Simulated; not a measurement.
# Mg4Ca4Pb4Li2AuTl, a composed functional: a self-consistent calculation at fixed positions

Program: an electronic-structure code (development build), plane waves with its own PAW datasets. The cell is a stack of two films. It was generated, and needn't be a real material.

## Input

Lengths are in Å, energies in eV and positions fractional. Keys for the starting density, mixing and convergence are left out.

```yaml
crystal:
  lattice:
    - [4.583739, 0.003821, 5.6e-05]
    - [0.005933, 7.14435, 0.002457]
    - [0.000153, 0.004328, 12.538197]
  atoms:
    - { symbol: Mg, position: [0.610751, 0.771897, 0.043145] }
    - { symbol: Mg, position: [0.117085, 0.561248, 0.444086] }
    - { symbol: Mg, position: [0.616138, 0.261587, 0.336068] }
    - { symbol: Mg, position: [0.111504, 0.061444, 0.730301] }
    - { symbol: Ca, position: [0.616167, 0.894107, 0.538086] }
    - { symbol: Ca, position: [0.103046, 0.434559, 0.14154] }
    - { symbol: Ca, position: [0.615113, 0.39813, 0.63337] }
    - { symbol: Ca, position: [0.102857, 0.931883, 0.241156] }
    - { symbol: Pb, position: [0.603777, 0.141261, 0.076773] }
    - { symbol: Pb, position: [0.126454, 0.177329, 0.464974] }
    - { symbol: Pb, position: [0.571384, 0.637117, 0.310219] }
    - { symbol: Pb, position: [0.103104, 0.670145, 0.682982] }
    - { symbol: Li, position: [0.043279, 0.320217, 0.886302] }
    - { symbol: Au, position: [0.05133, 0.836463, 0.893996] }
    - { symbol: Li, position: [0.522156, 0.560319, 0.890511] }
    - { symbol: Tl, position: [0.53897, 0.058032, 0.885703] }
kpoints:
  mp_grid: { grid: [4, 3, 2], shift: [0.5, 0.0, 0.5] }
magnetization:
  spin_polarized: false
scf:
  occupations: { method: fermi_dirac, width: 0.0202 }
  lower_state_search: "off"
hamiltonian:
  pseudopotentials: { kind: paw }
  xc: { exchange: { rpw86: 0.69, b88: 0.31 }, correlation: lyp }
basis:
  ecutwfc: 420
```

## Result

- Free energy: -88022.5847 eV per cell, -5501.4115 eV per atom (its zero depends on the PAW datasets)
- Energy extrapolated to zero smearing: -88022.5788 eV per cell
- Valence electrons: 174
- k-points at the start of the run: 12
- Spin: not polarised

Electrons near each atom are the smooth valence density's integral over a sphere (radii in Å: Mg 1.40, Ca 1.40, Pb 1.40, Li 1.40, Au 1.40, Tl 1.40). The spheres may overlap, only waves up to 11 Å⁻¹ are summed, and the values aren't ionic charges.

| Atom | Electrons |
|---|---|
| Mg 1 | 9.04 |
| Mg 2 | 9.02 |
| Mg 3 | 9.00 |
| Mg 4 | 9.04 |
| Ca 5 | 8.47 |
| Ca 6 | 8.43 |
| Ca 7 | 8.47 |
| Ca 8 | 8.45 |
| Pb 9 | 12.36 |
| Pb 10 | 12.28 |
| Pb 11 | 12.29 |
| Pb 12 | 12.22 |
| Li 13 | 2.52 |
| Au 14 | 17.91 |
| Li 15 | 2.54 |
| Tl 16 | 11.61 |

Long-wave Fourier components of the smooth valence density, as its integral over the cell times exp(-iG·r), in electrons:

| h k l | d, Å | Re | Im |
|---|---|---|---|
| 0 0 1 | 12.538 | 1.50 | 1.69 |
| 0 1 0 | 7.144 | 15.7 | 9.23 |
| 0 0 2 | 6.269 | 5.42 | 12.5 |
| 0 1 1 | 6.209 | 10.1 | 22.4 |
| 0 1 -1 | 6.205 | 31.3 | -4.68 |
| 0 1 2 | 4.714 | 1.91 | 6.27 |
| 0 1 -2 | 4.710 | 13.1 | -14.9 |
| 1 0 0 | 4.584 | 3.66 | -4.86 |
| 1 0 1 | 4.305 | 3.21 | 25.0 |
| 1 0 -1 | 4.305 | -16.2 | -8.03 |
| 0 0 3 | 4.179 | 4.12 | 1.51 |
| 1 1 0 | 3.861 | 4.54 | 12.4 |
| 1 -1 0 | 3.855 | -4.34 | -10.8 |
| 1 0 2 | 3.700 | -3.89 | 11.9 |

This state isn't known to be the ground state.
